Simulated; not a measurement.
# Ru4LuSn, a composed functional: a self-consistent calculation at fixed positions

Program: an electronic-structure code (development build), plane waves with its own PAW datasets. The cell is a known structure type with other elements put in, at an estimated volume. It was generated, and needn't be a real material.

## Input

Lengths are in Å, energies in eV and positions fractional. Keys for the starting density, mixing and convergence are left out.

```yaml
crystal:
  lattice:
    - [0.0, 3.594418, 3.594418]
    - [3.594418, 0.0, 3.594418]
    - [3.594418, 3.594418, 0.0]
  atoms:
    - { symbol: Ru, position: [0.625, 0.625, 0.625] }
    - { symbol: Ru, position: [0.125, 0.625, 0.625] }
    - { symbol: Ru, position: [0.625, 0.625, 0.125] }
    - { symbol: Ru, position: [0.625, 0.125, 0.625] }
    - { symbol: Lu, position: [0.0, 0.0, 0.0] }
    - { symbol: Sn, position: [0.25, 0.25, 0.25] }
kpoints:
  mp_grid: { grid: [4, 4, 4], shift: [0.0, 0.0, 0.0] }
magnetization:
  spin_polarized: false
scf:
  occupations: { method: fermi_dirac }
  lower_state_search: "off"
hamiltonian:
  pseudopotentials: { kind: paw }
  xc:
    exchange: { pbe: { weight: 1.0, kappa: 0.496, mu: 0.1088 } }
    correlation: pbesol
basis:
  ecutwfc: 420
```

## Result

- Free energy: -43732.0168 eV per cell, -7288.6695 eV per atom (its zero depends on the PAW datasets)
- Energy extrapolated to zero smearing: -43731.8795 eV per cell
- Valence electrons: 103
- k-points at the start of the run: 8
- Spin: not polarised

Electrons near each atom are the smooth valence density's integral over a sphere (radii in Å: Ru 1.40, Lu 1.40, Sn 1.40). The spheres may overlap, only waves up to 11 Å⁻¹ are summed, and the values aren't ionic charges.

| Atom | Electrons |
|---|---|
| Ru 1 | 15.57 |
| Ru 2 | 15.57 |
| Ru 3 | 15.57 |
| Ru 4 | 15.57 |
| Lu 5 | 23.20 |
| Sn 6 | 12.39 |

Long-wave Fourier components of the smooth valence density, as its integral over the cell times exp(-iG·r), in electrons:

| h k l | d, Å | Re | Im |
|---|---|---|---|
| 0 0 1 | 4.151 | 3.01 | 6.96 |
| 0 1 0 | 4.151 | 3.01 | 6.96 |
| 1 0 0 | 4.151 | 3.01 | 6.96 |
| 1 1 1 | 4.151 | 3.01 | -6.96 |
| 0 1 1 | 3.594 | 9.61 | 0.00 |
| 1 0 1 | 3.594 | 9.61 | 0.00 |
| 1 1 0 | 3.594 | 9.61 | 0.00 |
| 0 1 -1 | 2.542 | 22.3 | 0.00 |
| 1 0 -1 | 2.542 | 22.3 | 0.00 |
| 1 1 2 | 2.542 | 22.3 | 0.00 |
| 1 2 1 | 2.542 | 22.3 | 0.00 |
| 1 -1 0 | 2.542 | 22.3 | 0.00 |
| 2 1 1 | 2.542 | 22.3 | 0.00 |
| 1 2 2 | 2.167 | 22.8 | -15.1 |

This state isn't known to be the ground state.
